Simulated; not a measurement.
# V2Cl2O2, PBE: a self-consistent calculation at fixed positions

Program: an electronic-structure code (development build), plane waves with its own PAW datasets. The cell matches entry 2106692 of the Crystallography Open Database, at 1.020 times its volume per atom.

## Input

Lengths are in Å, energies in eV and positions fractional. Keys for the starting density, mixing and convergence are left out.

```yaml
crystal:
  lattice:
    - [3.804858, 0.0, 0.0]
    - [0.0, 3.321702, 0.0]
    - [0.0, 0.0, 7.962018]
  atoms:
    - { symbol: V, position: [0.0, 0.5, 0.1148], spin: 2, spin_axis: [0.44721, 0.0, 0.89443] }
    - { symbol: V, position: [0.5, 0.0, 0.8852], spin: 2, spin_axis: [0.44721, 0.0, -0.89443] }
    - { symbol: Cl, position: [0.0, 0.0, 0.3279] }
    - { symbol: Cl, position: [0.5, 0.5, 0.6721] }
    - { symbol: O, position: [0.0, 0.0, 0.9542] }
    - { symbol: O, position: [0.5, 0.5, 0.0458] }
kpoints:
  mp_grid: { grid: [5, 5, 3], shift: [0.5, 0.0, 0.0] }
magnetization:
  noncollinear: true
  spin_orbit: false
scf:
  occupations: { method: fermi_dirac }
hamiltonian:
  pseudopotentials: { kind: paw }
  xc: pbe
basis:
  ecutwfc: 420
```

## Result

- Free energy: -9124.5525 eV per cell, -1520.7588 eV per atom (its zero depends on the PAW datasets)
- Energy extrapolated to zero smearing: -9124.4723 eV per cell
- Valence electrons: 52
- k-points at the start of the run: 18
- Spin: spinor wavefunctions
- Total spin moment of the cell: about (4.0, 0.0, 0.0) μB

Electrons near each atom are the smooth valence density's integral over a sphere (radii in Å: V 1.40, Cl 1.28, O 0.95). The spheres may overlap, only waves up to 11 Å⁻¹ are summed, and the values aren't ionic charges. The spin moments are the program's own, under a smooth weight round each atom that overlaps its neighbours', so an atom can show some of a neighbour's spin and they needn't add up to the total.

| Atom | Electrons | Spin moment (x, y, z), μB |
|---|---|---|
| V 1 | 12.53 | 1.71, 0.00, 0.00 |
| V 2 | 12.53 | 1.71, 0.00, 0.00 |
| Cl 3 | 6.26 | 0.04, 0.00, 0.00 |
| Cl 4 | 6.26 | 0.04, 0.00, 0.00 |
| O 5 | 5.74 | 0.28, 0.00, 0.00 |
| O 6 | 5.74 | 0.28, 0.00, 0.00 |

Long-wave Fourier components of the smooth valence density, as its integral over the cell times exp(-iG·r), in electrons:

| h k l | d, Å | Re | Im |
|---|---|---|---|
| 0 0 1 | 7.962 | 23.0 | 0.00 |
| 0 0 2 | 3.981 | 5.74 | 0.00 |
| 1 0 1 | 3.433 | 0.00 | -16.4 |
| 1 0 -1 | 3.433 | 0.00 | 16.4 |
| 0 1 1 | 3.066 | 0.00 | 7.18 |
| 0 1 -1 | 3.066 | 0.00 | -7.18 |
| 1 0 2 | 2.751 | 0.00 | -5.88 |
| 1 0 -2 | 2.751 | 0.00 | 5.88 |
| 0 0 3 | 2.654 | 2.62 | 0.00 |
| 0 1 2 | 2.550 | 0.00 | 23.2 |
| 0 1 -2 | 2.550 | 0.00 | -23.2 |
| 1 1 0 | 2.502 | -1.46 | 0.00 |
| 1 -1 0 | 2.502 | -1.46 | 0.00 |
| 1 1 1 | 2.387 | -5.33 | 0.00 |

This state isn't known to be the ground state.
